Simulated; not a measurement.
# YGa4Ti2, PBE: a self-consistent calculation at fixed positions

Program: an electronic-structure code (development build), plane waves with its own PAW datasets. The cell is strained, with displaced atoms. It was generated, and needn't be a real material.

## Input

Lengths are in Å, energies in eV and positions fractional. Keys for the starting density, mixing and convergence are left out.

```yaml
crystal:
  lattice:
    - [-3.261321, 3.24556, 2.626873]
    - [3.28127, -3.266445, 2.67685]
    - [3.233407, 3.238531, -2.652434]
  atoms:
    - { symbol: "Y", position: [0.99085, 0.013872, 0.020493] }
    - { symbol: Ga, position: [0.294234, 0.268903, 0.597793] }
    - { symbol: Ga, position: [0.281405, 0.714186, 0.994475] }
    - { symbol: Ga, position: [0.726249, 0.684812, 0.391913] }
    - { symbol: Ga, position: [0.717559, 0.334935, 0.996372] }
    - { symbol: Ti, position: [0.763124, 0.245501, 0.512934] }
    - { symbol: Ti, position: [0.242883, 0.737369, 0.500775] }
kpoints:
  mp_grid: { grid: [5, 4, 4], shift: [0.5, 0.0, 0.5] }
magnetization:
  spin_polarized: false
scf:
  occupations: { method: fermi_dirac }
  lower_state_search: "off"
hamiltonian:
  pseudopotentials: { kind: paw }
  xc: pbe
basis:
  ecutwfc: 420
```

## Result

- Free energy: -23982.7663 eV per cell, -3426.1095 eV per atom (its zero depends on the PAW datasets)
- Energy extrapolated to zero smearing: -23982.6831 eV per cell
- Valence electrons: 87
- k-points at the start of the run: 40
- Spin: not polarised

Electrons near each atom are the smooth valence density's integral over a sphere (radii in Å: Y 1.40, Ga 1.40, Ti 1.40). The spheres may overlap, only waves up to 11 Å⁻¹ are summed, and the values aren't ionic charges.

| Atom | Electrons |
|---|---|
| Y 1 | 9.09 |
| Ga 2 | 12.47 |
| Ga 3 | 12.39 |
| Ga 4 | 12.43 |
| Ga 5 | 12.57 |
| Ti 6 | 11.17 |
| Ti 7 | 11.18 |

Long-wave Fourier components of the smooth valence density, as its integral over the cell times exp(-iG·r), in electrons:

| h k l | d, Å | Re | Im |
|---|---|---|---|
| 1 -1 0 | 4.615 | -8.11 | -4.93 |
| 0 0 1 | 4.576 | -6.98 | -0.12 |
| 0 1 0 | 4.128 | -6.44 | -0.25 |
| 0 1 -1 | 4.121 | -8.41 | 0.81 |
| 1 0 -1 | 4.098 | -6.50 | 2.30 |
| 1 0 0 | 4.089 | -0.29 | 0.67 |
| 1 -1 -1 | 3.257 | -8.74 | 2.59 |
| 1 -1 1 | 3.242 | -9.99 | -1.90 |
| 1 1 -1 | 2.652 | 24.9 | -2.76 |
| 1 -2 0 | 2.569 | 12.0 | 6.96 |
| 1 -2 1 | 2.564 | 12.4 | 6.56 |
| 0 1 1 | 2.548 | 11.6 | 2.16 |
| 2 -1 -1 | 2.547 | 9.04 | 5.18 |
| 0 1 -2 | 2.543 | 13.0 | 3.16 |

This state isn't known to be the ground state.
